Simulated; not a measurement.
# Pd2Si2Y2, r2SCAN: a self-consistent calculation at fixed positions

Program: an electronic-structure code (development build), plane waves with its own PAW datasets. The cell is a known structure type with other elements put in, at an estimated volume. It was generated, and needn't be a real material.

## Input

Lengths are in Å, energies in eV and positions fractional. Keys for the starting density, mixing and convergence are left out.

```yaml
crystal:
  lattice:
    - [4.254579, 0.0, 0.0]
    - [-2.127289, 3.684576, 0.0]
    - [0.0, 0.0, 7.564039]
  atoms:
    - { symbol: Pd, position: [0.3333, 0.6667, 0.25] }
    - { symbol: Pd, position: [0.6666, 0.3333, 0.75] }
    - { symbol: Si, position: [0.3333, 0.6667, 0.75] }
    - { symbol: Si, position: [0.6666, 0.3333, 0.25] }
    - { symbol: "Y", position: [0.0, 0.0, 0.0] }
    - { symbol: "Y", position: [0.0, 0.0, 0.5] }
kpoints:
  mp_grid: { grid: [5, 5, 3], shift: [0.0, 0.0, 0.5] }
magnetization:
  spin_polarized: false
scf:
  occupations: { method: fermi_dirac }
  lower_state_search: "off"
hamiltonian:
  pseudopotentials: { kind: paw }
  xc: r2scan
basis:
  ecutwfc: 500
```

## Result

- Free energy: -22975.0651 eV per cell, -3829.1775 eV per atom (its zero depends on the PAW datasets)
- Energy extrapolated to zero smearing: -22974.9941 eV per cell
- Valence electrons: 66
- k-points at the start of the run: 18
- Spin: not polarised

Electrons near each atom are the smooth valence density's integral over a sphere (radii in Å: Pd 1.40, Si 1.40, Y 1.40). The spheres may overlap, only waves up to 11 Å⁻¹ are summed, and the values aren't ionic charges.

| Atom | Electrons |
|---|---|
| Pd 1 | 17.55 |
| Pd 2 | 17.55 |
| Si 3 | 3.52 |
| Si 4 | 3.52 |
| Y 5 | 8.80 |
| Y 6 | 8.80 |

Long-wave Fourier components of the smooth valence density, as the integral over the cell of the density times exp(-iG·r), in electrons:

| h k l | d, Å | Re | Im |
|---|---|---|---|
| 0 0 2 | 3.782 | -17.7 | 0.00 |
| 0 1 0 | 3.685 | -2.35 | 0.00 |
| 1 0 0 | 3.685 | -2.35 | 0.00 |
| 1 -1 0 | 3.685 | -2.35 | 0.00 |
| 0 1 1 | 3.312 | 19.3 | 0.00 |
| 0 1 -1 | 3.312 | -19.3 | 0.00 |
| 1 -1 1 | 3.312 | 19.3 | 0.01 |
| 1 -1 -1 | 3.312 | -19.3 | -0.01 |
| 1 0 1 | 3.312 | -19.3 | -0.01 |
| 1 0 -1 | 3.312 | 19.3 | 0.01 |
| 0 1 2 | 2.639 | 19.9 | 0.00 |
| 0 1 -2 | 2.639 | 19.9 | 0.00 |
| 1 -1 2 | 2.639 | 19.9 | 0.00 |
| 1 -1 -2 | 2.639 | 19.9 | 0.00 |

This state isn't known to be the ground state.
